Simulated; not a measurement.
# Pt8In4Sr7, a composed functional: a self-consistent calculation at fixed positions

Program: an electronic-structure code (development build), plane waves with its own PAW datasets. The cell is a crystal's, with a point defect. It was generated, and needn't be a real material.

## Input

Lengths are in Å, energies in eV and positions fractional. Keys for the starting density, mixing and convergence are left out.

```yaml
crystal:
  lattice:
    - [3.07396, 3.111909, 8.144195]
    - [4.963706, -2.990796, -0.083436]
    - [1.964211, 5.988126, -8.125314]
  atoms:
    - { symbol: Pt, position: [0.165645, 0.139724, 0.137646] }
    - { symbol: Pt, position: [0.674809, 0.607148, 0.634034] }
    - { symbol: Pt, position: [0.252027, 0.478013, 0.732644] }
    - { symbol: Pt, position: [0.734572, 0.939276, 0.25229] }
    - { symbol: Pt, position: [0.343576, 0.390523, 0.378863] }
    - { symbol: Pt, position: [0.895346, 0.849593, 0.854696] }
    - { symbol: Pt, position: [0.251447, 0.039468, 0.751597] }
    - { symbol: Pt, position: [0.775387, 0.52948, 0.264129] }
    - { symbol: In, position: [0.170734, 0.837626, 0.907551] }
    - { symbol: In, position: [0.689978, 0.344014, 0.434554] }
    - { symbol: In, position: [0.325907, 0.711283, 0.568394] }
    - { symbol: In, position: [0.816342, 0.188602, 0.069932] }
    - { symbol: Sr, position: [0.921602, 0.817206, 0.567312] }
    - { symbol: Sr, position: [0.456348, 0.849921, 0.323362] }
    - { symbol: Sr, position: [0.95593, 0.368544, 0.822032] }
    - { symbol: Sr, position: [0.082005, 0.205659, 0.429825] }
    - { symbol: Sr, position: [0.605612, 0.734832, 0.944001] }
    - { symbol: Sr, position: [0.031483, 0.698258, 0.164649] }
    - { symbol: Sr, position: [0.550932, 0.152542, 0.677911] }
kpoints:
  mp_grid: { grid: [2, 3, 2], shift: [0.0, 0.0, 0.5] }
magnetization:
  spin_polarized: false
scf:
  occupations: { method: fermi_dirac }
  lower_state_search: "off"
hamiltonian:
  pseudopotentials: { kind: paw }
  xc: { exchange: r2scan, correlation: pbesol }
basis:
  ecutwfc: 500
```

## Result

- Free energy: -147830.7509 eV per cell, -7780.5658 eV per atom (its zero depends on the PAW datasets)
- Energy extrapolated to zero smearing: -147830.6338 eV per cell
- Valence electrons: 266
- k-points at the start of the run: 6
- Spin: not polarised

Electrons near each atom are the smooth valence density's integral over a sphere (radii in Å: Pt 1.40, In 1.40, Sr 1.40). The spheres may overlap, only waves up to 11 Å⁻¹ are summed, and the values aren't ionic charges.

| Atom | Electrons |
|---|---|
| Pt 1 | 16.99 |
| Pt 2 | 17.18 |
| Pt 3 | 17.03 |
| Pt 4 | 17.14 |
| Pt 5 | 17.06 |
| Pt 6 | 17.26 |
| Pt 7 | 17.10 |
| Pt 8 | 17.19 |
| In 9 | 11.85 |
| In 10 | 11.70 |
| In 11 | 11.67 |
| In 12 | 11.52 |
| Sr 13 | 8.13 |
| Sr 14 | 8.07 |
| Sr 15 | 8.17 |
| Sr 16 | 8.09 |
| Sr 17 | 8.05 |
| Sr 18 | 8.09 |
| Sr 19 | 8.07 |

Long-wave Fourier components of the smooth valence density, as its integral over the cell times exp(-iG·r), in electrons:

| h k l | d, Å | Re | Im |
|---|---|---|---|
| 0 0 1 | 9.212 | -14.0 | 6.46 |
| 1 0 0 | 8.307 | 14.9 | 3.61 |
| 1 0 -1 | 8.153 | 6.03 | 0.96 |
| 0 1 0 | 5.743 | 0.49 | 12.6 |
| 1 0 1 | 5.163 | 64.5 | 3.92 |
| 0 1 -1 | 5.089 | 56.4 | 6.29 |
| 1 0 -2 | 5.053 | -3.63 | 2.71 |
| 1 1 -1 | 5.011 | 4.47 | -10.6 |
| 1 1 0 | 4.836 | -1.27 | -9.52 |
| 0 1 1 | 4.683 | 12.3 | 5.27 |
| 1 -1 0 | 4.620 | 35.2 | -8.49 |
| 0 0 2 | 4.606 | -42.2 | 5.05 |
| 2 0 -1 | 4.599 | 8.52 | -14.3 |
| 1 -1 -1 | 4.433 | -15.0 | -0.68 |

This state isn't known to be the ground state.
